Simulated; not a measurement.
# Nb4S4, PBE: a self-consistent calculation at fixed positions

Program: an electronic-structure code (development build), plane waves with its own PAW datasets. The cell is a known structure type with other elements put in, at an estimated volume. It was generated, and needn't be a real material.

## Input

Lengths are in Å, energies in eV and positions fractional. Keys for the starting density, mixing and convergence are left out.

```yaml
crystal:
  lattice:
    - [-3.51115671, 3.51115671, 3.06460068]
    - [3.51115671, -3.51115671, 3.06460068]
    - [3.51115671, 3.51115671, -3.06460068]
  atoms:
    - { symbol: Nb, position: [0.25, 0.25, 0.0] }
    - { symbol: Nb, position: [0.75, 0.75, 0.0] }
    - { symbol: Nb, position: [0.75, 0.25, 0.5] }
    - { symbol: Nb, position: [0.25, 0.75, 0.5] }
    - { symbol: S, position: [0.679, 0.179, 0.858] }
    - { symbol: S, position: [0.179, 0.321, 0.5] }
    - { symbol: S, position: [0.321, 0.821, 0.142] }
    - { symbol: S, position: [0.821, 0.679, 0.5] }
kpoints:
  mp_grid: { grid: [4, 4, 4], shift: [0.0, 0.0, 0.0] }
magnetization:
  spin_polarized: false
scf:
  occupations: { method: gaussian, width: 0.0116 }
hamiltonian:
  pseudopotentials: { kind: paw }
  xc: pbe
basis:
  ecutwfc: 420
```

## Result

- Free energy: -21819.2167 eV per cell, -2727.4021 eV per atom (its zero depends on the PAW datasets)
- Energy extrapolated to zero smearing: -21819.2164 eV per cell
- Valence electrons: 76
- k-points at the start of the run: 13
- Spin: not polarised

Electrons near each atom are the smooth valence density's integral over a sphere (radii in Å: Nb 1.40, S 1.32). The spheres may overlap, only waves up to 11 Å⁻¹ are summed, and the values aren't ionic charges.

| Atom | Electrons |
|---|---|
| Nb 1 | 10.99 |
| Nb 2 | 10.99 |
| Nb 3 | 11.70 |
| Nb 4 | 11.70 |
| S 5 | 5.53 |
| S 6 | 5.53 |
| S 7 | 5.53 |
| S 8 | 5.53 |

Long-wave Fourier components of the smooth valence density, as the integral over the cell of the density times exp(-iG·r), in electrons:

| h k l | d, Å | Re | Im |
|---|---|---|---|
| 0 0 1 | 4.965 | -3.45 | 0.00 |
| 1 -1 0 | 4.965 | -3.45 | 0.00 |
| 1 -1 1 | 3.511 | 23.5 | 0.00 |
| 1 -1 -1 | 3.511 | 23.5 | 0.00 |
| 1 1 -1 | 3.065 | -16.7 | 0.00 |
| 0 1 1 | 2.795 | 6.51 | 0.00 |
| 0 1 -2 | 2.795 | -6.51 | 0.00 |
| 1 0 1 | 2.795 | -6.51 | 0.00 |
| 1 0 -2 | 2.795 | 6.51 | 0.00 |
| 1 -2 0 | 2.795 | -6.51 | 0.00 |
| 1 -2 1 | 2.795 | 6.51 | 0.00 |
| 2 -1 0 | 2.795 | 6.51 | 0.00 |
| 2 -1 -1 | 2.795 | -6.51 | 0.00 |
| 0 2 -1 | 2.608 | -1.28 | 0.00 |

This state isn't known to be the ground state.
